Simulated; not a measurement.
# Br6Hf2Cs2, r2SCAN: a self-consistent calculation at fixed positions

Program: an electronic-structure code (development build), plane waves with its own PAW datasets. The cell is a known structure type with other elements put in, then strained and with its atoms displaced. It was generated, and needn't be a real material.

## Input

Lengths are in Å, energies in eV and positions fractional. Keys for the starting density, mixing and convergence are left out.

```yaml
crystal:
  lattice:
    - [7.508213, 0.017586, 0.208417]
    - [-3.738877, 6.535807, -0.181516]
    - [0.171412, -0.073418, 6.114304]
  atoms:
    - { symbol: Br, position: [0.152602, 0.84208, 0.244368] }
    - { symbol: Br, position: [0.345456, 0.168396, 0.742169] }
    - { symbol: Br, position: [0.157778, 0.321765, 0.244669] }
    - { symbol: Br, position: [0.831577, 0.159178, 0.755795] }
    - { symbol: Br, position: [0.689959, 0.842734, 0.243601] }
    - { symbol: Br, position: [0.858254, 0.685168, 0.738298] }
    - { symbol: Hf, position: [0.998818, 0.995934, 0.00511] }
    - { symbol: Hf, position: [0.003182, 0.991724, 0.509581] }
    - { symbol: Cs, position: [0.346266, 0.659311, 0.741318] }
    - { symbol: Cs, position: [0.679903, 0.34672, 0.251175] }
kpoints:
  mp_grid: { grid: [3, 3, 3], shift: [0.0, 0.5, 0.0] }
magnetization:
  spin_polarized: false
scf:
  occupations: { method: fermi_dirac }
  lower_state_search: "off"
hamiltonian:
  pseudopotentials: { kind: paw }
  xc: r2scan
basis:
  ecutwfc: 500
```

## Result

- Free energy: -59608.0109 eV per cell, -5960.8011 eV per atom (its zero depends on the PAW datasets)
- Energy extrapolated to zero smearing: -59607.9009 eV per cell
- Valence electrons: 112
- k-points at the start of the run: 14
- Spin: not polarised

Electrons near each atom are the smooth valence density's integral over a sphere (radii in Å: Br 1.40, Hf 1.40, Cs 1.40). The spheres may overlap, only waves up to 11 Å⁻¹ are summed, and the values aren't ionic charges.

| Atom | Electrons |
|---|---|
| Br 1 | 6.36 |
| Br 2 | 6.21 |
| Br 3 | 6.26 |
| Br 4 | 6.25 |
| Br 5 | 6.32 |
| Br 6 | 6.34 |
| Hf 7 | 24.36 |
| Hf 8 | 24.35 |
| Cs 9 | 6.68 |
| Cs 10 | 6.69 |

Long-wave Fourier components of the smooth valence density, as its integral over the cell times exp(-iG·r), in electrons:

| h k l | d, Å | Re | Im |
|---|---|---|---|
| 0 1 0 | 6.543 | 46.9 | 1.78 |
| 1 0 0 | 6.523 | 47.8 | 0.84 |
| 1 -1 0 | 6.491 | 47.6 | -2.62 |
| 0 0 1 | 6.106 | -0.25 | 0.67 |
| 1 -1 1 | 4.587 | -1.54 | 1.61 |
| 1 0 1 | 4.541 | 2.07 | -0.35 |
| 0 1 -1 | 4.519 | 1.77 | -1.57 |
| 0 1 1 | 4.412 | -0.77 | -0.19 |
| 1 0 -1 | 4.378 | -1.33 | 1.82 |
| 1 -1 -1 | 4.319 | 1.37 | 1.82 |
| 1 1 0 | 3.780 | 40.5 | 2.57 |
| 1 -2 0 | 3.761 | 40.0 | -4.47 |
| 2 -1 0 | 3.750 | 40.1 | -3.22 |
| 2 -1 1 | 3.278 | 0.31 | 1.80 |

This state isn't known to be the ground state.
